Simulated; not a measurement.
# N8C4Pb4, r2SCAN: a self-consistent calculation at fixed positions

Program: an electronic-structure code (development build), plane waves with its own PAW datasets. The cell is strained, with displaced atoms. It was generated, and needn't be a real material.

## Input

Lengths are in Å, energies in eV and positions fractional. Keys for the starting density, mixing and convergence are left out.

```yaml
crystal:
  lattice:
    - [5.62158, -0.001638, -0.001327]
    - [-0.003461, 11.874444, -0.011725]
    - [-0.000924, -0.003865, 3.91679]
  atoms:
    - { symbol: "N", position: [0.436724, 0.144931, 0.464841] }
    - { symbol: "N", position: [0.561601, 0.853325, 0.97736] }
    - { symbol: "N", position: [0.076115, 0.635948, 0.984014] }
    - { symbol: "N", position: [0.934897, 0.354029, 0.476767] }
    - { symbol: C, position: [0.611334, 0.095203, 0.456322] }
    - { symbol: C, position: [0.390423, 0.901126, 0.968306] }
    - { symbol: C, position: [0.885292, 0.602592, 0.953048] }
    - { symbol: C, position: [0.122812, 0.399697, 0.480957] }
    - { symbol: Pb, position: [0.087228, 0.12775, 0.007829] }
    - { symbol: Pb, position: [0.904027, 0.860096, 0.49195] }
    - { symbol: Pb, position: [0.399325, 0.642165, 0.51719] }
    - { symbol: Pb, position: [0.604306, 0.365261, 0.011818] }
    - { symbol: "N", position: [0.837838, 0.050657, 0.429574] }
    - { symbol: "N", position: [0.173148, 0.947445, 0.965055] }
    - { symbol: "N", position: [0.66977, 0.559734, 0.939747] }
    - { symbol: "N", position: [0.31979, 0.438993, 0.441024] }
kpoints:
  mp_grid: { grid: [3, 2, 5], shift: [0.0, 0.5, 0.0] }
magnetization:
  spin_polarized: false
scf:
  occupations: { method: fermi_dirac }
  lower_state_search: "off"
hamiltonian:
  pseudopotentials: { kind: paw }
  xc: r2scan
basis:
  ecutwfc: 500
```

## Result

- Free energy: -51765.8167 eV per cell, -3235.3635 eV per atom (its zero depends on the PAW datasets)
- Energy extrapolated to zero smearing: -51765.8167 eV per cell
- Valence electrons: 112
- k-points at the start of the run: 15
- Spin: not polarised

Electrons near each atom are the smooth valence density's integral over a sphere (radii in Å: N 1.02, C 1.06, Pb 1.40). The spheres may overlap, only waves up to 11 Å⁻¹ are summed, and the values aren't ionic charges.

| Atom | Electrons |
|---|---|
| N 1 | 5.42 |
| N 2 | 5.51 |
| N 3 | 5.44 |
| N 4 | 5.36 |
| C 5 | 5.09 |
| C 6 | 5.31 |
| C 7 | 5.25 |
| C 8 | 5.45 |
| Pb 9 | 11.93 |
| Pb 10 | 11.84 |
| Pb 11 | 11.81 |
| Pb 12 | 11.82 |
| N 13 | 5.10 |
| N 14 | 5.17 |
| N 15 | 5.18 |
| N 16 | 5.37 |

Long-wave Fourier components of the smooth valence density, as its integral over the cell times exp(-iG·r), in electrons:

| h k l | d, Å | Re | Im |
|---|---|---|---|
| 0 1 0 | 11.874 | 0.61 | 0.99 |
| 0 2 0 | 5.937 | 7.58 | 0.03 |
| 1 0 0 | 5.622 | 0.91 | -0.01 |
| 1 -1 0 | 5.082 | 12.7 | 0.62 |
| 1 1 0 | 5.080 | 14.1 | -0.62 |
| 1 -2 0 | 4.083 | 13.4 | -0.15 |
| 1 2 0 | 4.081 | -10.3 | -1.14 |
| 0 3 0 | 3.958 | 2.22 | -2.37 |
| 0 0 1 | 3.917 | 0.34 | -1.66 |
| 0 1 -1 | 3.722 | 6.64 | -1.42 |
| 0 1 1 | 3.717 | -5.86 | -5.77 |
| 0 2 -1 | 3.272 | 0.95 | -0.51 |
| 0 2 1 | 3.267 | 3.67 | -1.45 |
| 1 -3 0 | 3.237 | -3.88 | -0.66 |

This state isn't known to be the ground state.
